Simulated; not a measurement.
# O6AsNSr2, PBE: a self-consistent calculation at fixed positions

Program: an electronic-structure code (development build), plane waves with its own PAW datasets. The cell is a known structure type with other elements put in, then strained and with its atoms displaced. It was generated, and needn't be a real material.

## Input

Lengths are in Å, energies in eV and positions fractional. Keys for the starting density, mixing and convergence are left out.

```yaml
crystal:
  lattice:
    - [-0.073948, 5.587493, -0.086244]
    - [5.58074, -0.073948, 0.052335]
    - [2.716166, 2.818126, -4.057203]
  atoms:
    - { symbol: O, position: [0.240392, 0.21483, 0.524785] }
    - { symbol: O, position: [0.768001, 0.752877, 0.472706] }
    - { symbol: As, position: [0.50262, 0.511166, 0.002775] }
    - { symbol: "N", position: [0.028321, 0.014311, 0.976006] }
    - { symbol: Sr, position: [0.773663, 0.262098, 0.477201] }
    - { symbol: Sr, position: [0.260278, 0.780074, 0.480968] }
    - { symbol: O, position: [0.213187, 0.261964, 0.017103] }
    - { symbol: O, position: [0.26156, 0.774163, 0.020719] }
    - { symbol: O, position: [0.765282, 0.726276, 0.020645] }
    - { symbol: O, position: [0.739433, 0.211478, 0.001289] }
kpoints:
  mp_grid: { grid: [4, 4, 5], shift: [0.5, 0.5, 0.5] }
magnetization:
  spin_polarized: false
scf:
  occupations: { method: fermi_dirac }
  lower_state_search: "off"
hamiltonian:
  pseudopotentials: { kind: paw }
  xc: pbe
basis:
  ecutwfc: 420
```

## Result

- Free energy: -15727.2391 eV per cell, -1572.7239 eV per atom (its zero depends on the PAW datasets)
- Energy extrapolated to zero smearing: -15727.1687 eV per cell
- Valence electrons: 76
- k-points at the start of the run: 40
- Spin: not polarised

Electrons near each atom are the smooth valence density's integral over a sphere (radii in Å: O 0.95, As 1.40, N 1.02, Sr 1.40). The spheres may overlap, only waves up to 11 Å⁻¹ are summed, and the values aren't ionic charges.

| Atom | Electrons |
|---|---|
| O 1 | 5.52 |
| O 2 | 5.48 |
| As 3 | 14.27 |
| N 4 | 4.16 |
| Sr 5 | 8.03 |
| Sr 6 | 8.03 |
| O 7 | 5.52 |
| O 8 | 5.54 |
| O 9 | 5.55 |
| O 10 | 5.48 |

Long-wave Fourier components of the smooth valence density, as its integral over the cell times exp(-iG·r), in electrons:

| h k l | d, Å | Re | Im |
|---|---|---|---|
| 1 0 1 | 4.660 | -7.30 | 0.29 |
| 0 1 0 | 4.629 | -5.21 | 0.61 |
| 0 1 1 | 4.552 | -6.89 | 1.33 |
| 1 0 0 | 4.529 | -5.69 | -0.39 |
| 0 0 1 | 4.038 | 13.1 | -3.31 |
| 1 -1 0 | 3.999 | 12.6 | -0.55 |
| 1 1 1 | 3.896 | 12.4 | 0.45 |
| 1 -1 1 | 2.892 | 12.4 | 3.25 |
| 1 1 2 | 2.816 | 11.7 | -1.24 |
| 1 -1 -1 | 2.794 | 11.8 | 1.30 |
| 2 0 1 | 2.792 | 12.7 | -1.62 |
| 1 1 0 | 2.792 | 11.7 | -4.76 |
| 0 2 1 | 2.789 | 12.7 | -0.70 |
| 1 0 2 | 2.454 | -7.84 | 0.71 |

This state isn't known to be the ground state.
